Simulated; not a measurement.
# Pt4Zr4Ge4, a composed functional: a self-consistent calculation at fixed positions

Program: an electronic-structure code (development build), plane waves with its own PAW datasets. The cell is strained, with displaced atoms. It was generated, and needn't be a real material.

## Input

Lengths are in Å, energies in eV and positions fractional. Keys for the starting density, mixing and convergence are left out.

```yaml
crystal:
  lattice:
    - [6.652714, 0.003034, -0.147702]
    - [0.001812, 3.906235, 0.016147]
    - [-0.170035, 0.031133, 7.553726]
  atoms:
    - { symbol: Pt, position: [0.145677, 0.231436, 0.06172] }
    - { symbol: Pt, position: [0.357814, 0.764695, 0.56432] }
    - { symbol: Pt, position: [0.641789, 0.233133, 0.437593] }
    - { symbol: Pt, position: [0.858334, 0.726159, 0.928056] }
    - { symbol: Zr, position: [0.035851, 0.234114, 0.679362] }
    - { symbol: Zr, position: [0.469848, 0.725549, 0.17755] }
    - { symbol: Zr, position: [0.513071, 0.242713, 0.818158] }
    - { symbol: Zr, position: [0.979145, 0.731475, 0.316906] }
    - { symbol: Ge, position: [0.26086, 0.231761, 0.389035] }
    - { symbol: Ge, position: [0.247313, 0.734184, 0.873627] }
    - { symbol: Ge, position: [0.766396, 0.251451, 0.129869] }
    - { symbol: Ge, position: [0.748132, 0.768952, 0.610936] }
kpoints:
  mp_grid: { grid: [3, 5, 3], shift: [0.5, 0.0, 0.5] }
magnetization:
  spin_polarized: false
scf:
  occupations: { method: fermi_dirac }
  lower_state_search: "off"
hamiltonian:
  pseudopotentials: { kind: paw }
  xc: { exchange: { rpbe: 0.5, slater: 0.5 }, correlation: pbe }
basis:
  ecutwfc: 420
```

## Result

- Free energy: -82802.5441 eV per cell, -6900.2120 eV per atom (its zero depends on the PAW datasets)
- Energy extrapolated to zero smearing: -82802.5017 eV per cell
- Valence electrons: 176
- k-points at the start of the run: 23
- Spin: not polarised

Electrons near each atom are the smooth valence density's integral over a sphere (radii in Å: Pt 1.40, Zr 1.40, Ge 1.40). The spheres may overlap, only waves up to 11 Å⁻¹ are summed, and the values aren't ionic charges.

| Atom | Electrons |
|---|---|
| Pt 1 | 17.24 |
| Pt 2 | 17.36 |
| Pt 3 | 17.32 |
| Pt 4 | 17.20 |
| Zr 5 | 10.14 |
| Zr 6 | 10.05 |
| Zr 7 | 10.11 |
| Zr 8 | 10.13 |
| Ge 9 | 13.69 |
| Ge 10 | 13.65 |
| Ge 11 | 13.51 |
| Ge 12 | 13.63 |

Long-wave Fourier components of the smooth valence density, as the integral over the cell of the density times exp(-iG·r), in electrons:

| h k l | d, Å | Re | Im |
|---|---|---|---|
| 0 0 1 | 7.548 | -2.01 | 0.97 |
| 1 0 0 | 6.648 | 0.14 | -2.33 |
| 1 0 -1 | 5.103 | 18.6 | -0.66 |
| 1 0 1 | 4.882 | 22.4 | -1.04 |
| 0 1 0 | 3.906 | 2.61 | -0.20 |
| 0 0 2 | 3.774 | 19.2 | 0.46 |
| 0 1 1 | 3.481 | -28.4 | 0.68 |
| 0 1 -1 | 3.457 | 17.3 | -0.47 |
| 1 1 0 | 3.369 | -1.90 | -1.26 |
| 1 -1 0 | 3.366 | -0.71 | -1.61 |
| 1 0 -2 | 3.347 | -11.3 | -0.03 |
| 2 0 0 | 3.324 | -26.1 | 3.25 |
| 1 0 2 | 3.221 | 9.50 | -1.03 |
| 1 -1 -1 | 3.109 | 3.79 | -1.38 |

This state isn't known to be the ground state.
